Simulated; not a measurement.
# BOsPr, r2SCAN: a self-consistent calculation at fixed positions

Program: an electronic-structure code (development build), plane waves with its own PAW datasets. The system is an isolated atom, molecule or cluster in a periodic box.

## Input

Lengths are in Å, energies in eV and positions fractional. Keys for the starting density, mixing and convergence are left out.

```yaml
crystal:
  lattice:
    - [10.668156, 0.0, 0.0]
    - [0.0, 11.413821, 0.0]
    - [0.0, 0.0, 12.448917]
  atoms:
    - { symbol: B, position: [0.502910197, 0.561629198, 0.380764971] }
    - { symbol: Os, position: [0.44432341, 0.415295764, 0.470791381], spin: 2 }
    - { symbol: Pr, position: [0.55567659, 0.584704236, 0.619235029], spin: 2 }
kpoints:
  mp_grid: { grid: [1, 1, 1], shift: [0.0, 0.0, 0.0] }
magnetization:
  spin_polarized: true
scf:
  occupations: { method: cold, width: 0.0355 }
hamiltonian:
  pseudopotentials: { kind: paw }
  xc: r2scan
basis:
  ecutwfc: 500
```

## Result

- Free energy: -18493.4568 eV per cell, -6164.4856 eV per atom (its zero depends on the PAW datasets)
- Energy extrapolated to zero smearing: -18493.4568 eV per cell
- Valence electrons: 32
- k-points at the start of the run: 1
- Spin: collinear
- Total spin moment of the cell: about 2.0 μB

Electrons near each atom are the smooth valence density's integral over a sphere (radii in Å: B 1.15, Os 1.40, Pr 1.40). The spheres may overlap, only waves up to 11 Å⁻¹ are summed, and the values aren't ionic charges. The spin moments are the program's own, from other spheres that don't overlap.

| Atom | Electrons | Spin moment, μB |
|---|---|---|
| B 1 | 2.32 | 0.21 |
| Os 2 | 14.57 | -1.09 |
| Pr 3 | 10.52 | 2.79 |

Long-wave Fourier components of the smooth valence density, as its integral over the cell times exp(-iG·r), in electrons:

| h k l | d, Å | Re | Im |
|---|---|---|---|
| 0 0 1 | 12.449 | -26.3 | 2.98 |
| 0 1 0 | 11.414 | -26.3 | -0.77 |
| 1 0 0 | 10.668 | -28.4 | -1.24 |
| 0 1 1 | 8.413 | 17.4 | 0.24 |
| 0 1 -1 | 8.413 | 26.0 | 4.81 |
| 1 0 1 | 8.101 | 20.1 | -0.30 |
| 1 0 -1 | 8.101 | 26.8 | 4.69 |
| 1 1 0 | 7.794 | 19.0 | 1.87 |
| 1 -1 0 | 7.794 | 27.9 | 0.39 |
| 1 1 1 | 6.606 | -9.23 | -3.04 |
| 1 1 -1 | 6.606 | -22.2 | -5.25 |
| 1 -1 1 | 6.606 | -24.1 | 3.15 |
| 1 -1 -1 | 6.606 | -22.1 | -2.32 |
| 0 0 2 | 6.224 | 14.0 | -2.58 |

This state isn't known to be the ground state.
